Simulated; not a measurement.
# SrSb2O6, a composed functional: a self-consistent calculation at fixed positions

Program: an electronic-structure code (development build), plane waves with its own PAW datasets. The cell is a known structure type with other elements put in, at an estimated volume. It was generated, and needn't be a real material.

## Input

Lengths are in Å, energies in eV and positions fractional. Keys for the starting density, mixing and convergence are left out.

```yaml
crystal:
  lattice:
    - [2.601068, 4.50518, 0.0]
    - [-2.601068, 4.50518, 0.0]
    - [0.0, 0.0, 5.650001]
  atoms:
    - { symbol: Sr, position: [0.0, 0.0, 0.0] }
    - { symbol: Sb, position: [0.33333, 0.33334, 0.5] }
    - { symbol: Sb, position: [0.66667, 0.66666, 0.5] }
    - { symbol: O, position: [0.3875, 0.6125, 0.3159] }
    - { symbol: O, position: [0.0, 0.3875, 0.3159] }
    - { symbol: O, position: [0.6125, 0.0, 0.3159] }
    - { symbol: O, position: [0.0, 0.6125, 0.6841] }
    - { symbol: O, position: [0.6125, 0.3875, 0.6841] }
    - { symbol: O, position: [0.3875, 0.0, 0.6841] }
kpoints:
  mp_grid: { grid: [4, 4, 3], shift: [0.0, 0.0, 0.0] }
magnetization:
  spin_polarized: false
scf:
  occupations: { method: fermi_dirac, width: 0.0296 }
  lower_state_search: "off"
hamiltonian:
  pseudopotentials: { kind: paw }
  xc:
    exchange: { pbe: { weight: 1.0, kappa: 1.126, mu: 0.1174 } }
    correlation: pbesol
basis:
  ecutwfc: 420
```

## Result

- Free energy: -19662.2998 eV per cell, -2184.7000 eV per atom (its zero depends on the PAW datasets)
- Energy extrapolated to zero smearing: -19662.2998 eV per cell
- Valence electrons: 76
- k-points at the start of the run: 9
- Spin: not polarised

Electrons near each atom are the smooth valence density's integral over a sphere (radii in Å: Sr 1.40, Sb 1.40, O 0.95). The spheres may overlap, only waves up to 11 Å⁻¹ are summed, and the values aren't ionic charges.

| Atom | Electrons |
|---|---|
| Sr 1 | 7.93 |
| Sb 2 | 14.63 |
| Sb 3 | 14.63 |
| O 4 | 5.84 |
| O 5 | 5.84 |
| O 6 | 5.84 |
| O 7 | 5.84 |
| O 8 | 5.84 |
| O 9 | 5.84 |

Long-wave Fourier components of the smooth valence density, as its integral over the cell times exp(-iG·r), in electrons:

| h k l | d, Å | Re | Im |
|---|---|---|---|
| 0 0 1 | 5.650 | -30.7 | 0.00 |
| 0 1 0 | 4.505 | -10.1 | 0.00 |
| 1 1 0 | 4.505 | -10.1 | 0.00 |
| 1 0 0 | 4.505 | -10.1 | 0.00 |
| 0 1 1 | 3.522 | 17.3 | 0.00 |
| 0 1 -1 | 3.522 | 17.3 | 0.00 |
| 1 1 1 | 3.522 | 17.3 | 0.00 |
| 1 1 -1 | 3.522 | 17.3 | 0.00 |
| 1 0 1 | 3.522 | 17.3 | 0.00 |
| 1 0 -1 | 3.522 | 17.3 | 0.00 |
| 0 0 2 | 2.825 | 3.34 | 0.00 |
| 1 2 0 | 2.601 | 8.20 | 0.00 |
| 1 -1 0 | 2.601 | 8.20 | 0.00 |
| 2 1 0 | 2.601 | 8.20 | 0.00 |

This state isn't known to be the ground state.
